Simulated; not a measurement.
# F2LuPt2, a composed functional: a self-consistent calculation at fixed positions

Program: an electronic-structure code (development build), plane waves with its own PAW datasets. The cell is a known structure type with other elements put in, at an estimated volume, with no exact symmetry. It was generated, and needn't be a real material.

## Input

Lengths are in Å, energies in eV and positions fractional. Keys for the starting density, mixing and convergence are left out.

```yaml
crystal:
  lattice:
    - [-0.00999549, 3.9123986, 0.01602263]
    - [3.87806524, -0.00999549, 0.01792131]
    - [1.91228805, 1.93175913, -4.82195928]
  atoms:
    - { symbol: F, position: [0.368751, 0.380521, 0.264192] }
    - { symbol: F, position: [0.649627, 0.645145, 0.71978] }
    - { symbol: Lu, position: [0.980098, 0.005033, 0.99929] }
    - { symbol: Pt, position: [0.784133, 0.26363, 0.489865] }
    - { symbol: Pt, position: [0.208338, 0.754203, 0.499291] }
kpoints:
  mp_grid: { grid: [5, 5, 4], shift: [0.0, 0.5, 0.0] }
magnetization:
  spin_polarized: false
scf:
  occupations: { method: methfessel_paxton, width: 0.0243 }
  lower_state_search: "off"
hamiltonian:
  pseudopotentials: { kind: paw }
  xc: { exchange: { pbe: 0.18, b88: 0.82 }, correlation: lda }
basis:
  ecutwfc: 420
```

## Result

- Free energy: -41771.8600 eV per cell, -8354.3720 eV per atom (its zero depends on the PAW datasets)
- Energy extrapolated to zero smearing: -41771.8599 eV per cell
- Valence electrons: 75
- k-points at the start of the run: 51
- Spin: not polarised

Electrons near each atom are the smooth valence density's integral over a sphere (radii in Å: F 0.96, Lu 1.40, Pt 1.40). The spheres may overlap, only waves up to 11 Å⁻¹ are summed, and the values aren't ionic charges.

| Atom | Electrons |
|---|---|
| F 1 | 6.78 |
| F 2 | 6.80 |
| Lu 3 | 22.73 |
| Pt 4 | 17.21 |
| Pt 5 | 17.23 |

Long-wave Fourier components of the smooth valence density, as its integral over the cell times exp(-iG·r), in electrons:

| h k l | d, Å | Re | Im |
|---|---|---|---|
| 0 0 1 | 4.839 | -10.2 | -1.01 |
| 1 0 0 | 3.637 | 17.3 | 2.93 |
| 1 0 1 | 3.617 | 5.55 | 2.20 |
| 0 1 0 | 3.611 | 10.2 | 0.08 |
| 0 1 1 | 3.588 | 11.3 | -0.28 |
| 1 -1 0 | 2.761 | 6.96 | 1.25 |
| 1 1 1 | 2.747 | 7.16 | 0.68 |
| 1 0 -1 | 2.499 | 18.4 | 1.01 |
| 0 1 -1 | 2.491 | 24.0 | -1.66 |
| 1 0 2 | 2.479 | 25.9 | 2.66 |
| 0 1 2 | 2.469 | 23.6 | -0.17 |
| 0 0 2 | 2.419 | 22.4 | 0.35 |
| 1 1 0 | 2.401 | 30.0 | 1.01 |
| 1 -1 1 | 2.399 | 30.5 | 4.22 |

This state isn't known to be the ground state.
